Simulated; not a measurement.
# CaAu5, r2SCANh: a self-consistent calculation at fixed positions

Program: an electronic-structure code (development build), plane waves with its own PAW datasets. The cell is a known structure type with other elements put in, at an estimated volume. It was generated, and needn't be a real material.

## Input

Lengths are in Å, energies in eV and positions fractional. Keys for the starting density, mixing and convergence are left out.

```yaml
crystal:
  lattice:
    - [2.811877, 4.870309, 0.0]
    - [-2.811877, 4.870309, 0.0]
    - [0.0, 0.0, 4.613337]
  atoms:
    - { symbol: Ca, position: [0.0, 0.0, 0.0] }
    - { symbol: Au, position: [0.3333, 0.3334, 0.0] }
    - { symbol: Au, position: [0.6666, 0.6667, 0.0] }
    - { symbol: Au, position: [0.5, 0.5, 0.5] }
    - { symbol: Au, position: [0.5, 0.0, 0.5] }
    - { symbol: Au, position: [0.0, 0.5, 0.5] }
kpoints:
  mp_grid: { grid: [2, 2, 2], shift: [0, 0, 0] }
magnetization:
  spin_polarized: false
scf:
  occupations: { method: fermi_dirac, width: 0.0655 }
hamiltonian:
  pseudopotentials: { kind: paw }
  xc: r2scanh
basis:
  ecutwfc: 500
```

## Result

The hybrid ran on the mesh above. Its free energy and density were then corrected to a 4×4×4 mesh, by adding the change that an r2SCAN run showed between the two meshes.

- Free energy: -67635.5057 eV per cell, -11272.5843 eV per atom (its zero depends on the PAW datasets)
- Valence electrons: 105
- k-points at the start of the run: 6
- Spin: not polarised

Electrons near each atom are the smooth valence density's integral over a sphere (radii in Å: Ca 1.40, Au 1.40). The spheres may overlap, only waves up to 11 Å⁻¹ are summed, and the values aren't ionic charges.

| Atom | Electrons |
|---|---|
| Ca 1 | 8.25 |
| Au 2 | 17.90 |
| Au 3 | 17.90 |
| Au 4 | 17.91 |
| Au 5 | 17.91 |
| Au 6 | 17.91 |

Long-wave Fourier components of the smooth valence density, as the integral over the cell of the density times exp(-iG·r), in electrons:

| h k l | d, Å | Re | Im |
|---|---|---|---|
| 1 0 0 | 4.870 | -23.9 | 0.00 |
| 0 1 0 | 4.870 | -23.9 | 0.00 |
| 1 1 0 | 4.870 | -23.9 | 0.00 |
| 0 0 1 | 4.613 | -7.98 | 0.00 |
| 0 1 1 | 3.349 | 6.00 | 0.00 |
| 0 1 -1 | 3.349 | 6.00 | 0.00 |
| 1 0 1 | 3.349 | 6.00 | 0.00 |
| 1 0 -1 | 3.349 | 6.00 | 0.00 |
| 1 1 1 | 3.349 | 6.01 | 0.00 |
| 1 1 -1 | 3.349 | 6.01 | 0.00 |
| 1 -1 0 | 2.812 | 16.2 | 0.01 |
| 2 1 0 | 2.812 | 16.2 | 0.01 |
| 1 2 0 | 2.812 | 16.2 | -0.01 |
| 2 0 0 | 2.435 | 23.3 | -0.01 |

This state isn't known to be the ground state.
